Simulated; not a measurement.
# Se3, HSE06: a self-consistent calculation at fixed positions

Program: an electronic-structure code (development build), plane waves with its own PAW datasets. The cell is a known structure type with other elements put in, then strained and with its atoms displaced. It was generated, and needn't be a real material.

## Input

Lengths are in Å, energies in eV and positions fractional. Keys for the starting density, mixing and convergence are left out.

```yaml
crystal:
  lattice:
    - [4.075585, -0.058047, 0.024832]
    - [-2.088063, 3.570519, -0.045272]
    - [0.033032, -0.050466, 5.509128]
  atoms:
    - { symbol: Se, position: [0.289869, 0.976471, 0.33123] }
    - { symbol: Se, position: [0.052761, 0.264571, 0.650595] }
    - { symbol: Se, position: [0.685205, 0.710422, 0.9842] }
kpoints:
  mp_grid: { grid: [3, 3, 2], shift: [0, 0, 0] }
magnetization:
  spin_polarized: false
scf:
  occupations: { method: methfessel_paxton, width: 0.1607 }
hamiltonian:
  pseudopotentials: { kind: paw }
  xc: hse06
basis:
  ecutwfc: 420
```

## Result

The hybrid ran on the mesh above. Its free energy and density were then corrected to a 5×5×3 mesh, by adding the change that a PBE run showed between the two meshes.

- Free energy: -16410.4017 eV per cell, -5470.1339 eV per atom (its zero depends on the PAW datasets)
- Valence electrons: 48
- k-points at the start of the run: 10
- Spin: not polarised

Electrons near each atom are the smooth valence density's integral over a sphere (radii in Å: Se 1.40). The spheres may overlap, only waves up to 11 Å⁻¹ are summed, and the values aren't ionic charges.

| Atom | Electrons |
|---|---|
| Se 1 | 14.68 |
| Se 2 | 14.68 |
| Se 3 | 14.61 |

Long-wave Fourier components of the smooth valence density, as its integral over the cell times exp(-iG·r), in electrons:

| h k l | d, Å | Re | Im |
|---|---|---|---|
| 0 0 1 | 5.508 | -1.08 | 0.51 |
| 1 -1 0 | 3.575 | 9.87 | 2.36 |
| 0 1 0 | 3.540 | 7.68 | 1.39 |
| 1 0 0 | 3.489 | 3.52 | -4.34 |
| 1 -1 1 | 3.026 | -6.20 | 7.25 |
| 0 1 -1 | 3.003 | -16.3 | 26.3 |
| 1 -1 -1 | 2.973 | 28.3 | -6.33 |
| 0 1 1 | 2.954 | 1.75 | 5.44 |
| 1 0 1 | 2.949 | -16.0 | 26.8 |
| 1 0 -1 | 2.946 | -1.65 | 6.74 |
| 0 0 2 | 2.754 | 1.44 | 1.07 |
| 1 -1 2 | 2.203 | 23.6 | -0.24 |
| 0 1 -2 | 2.193 | 4.60 | 2.74 |
| 1 0 2 | 2.163 | -1.83 | 2.77 |

This state isn't known to be the ground state.
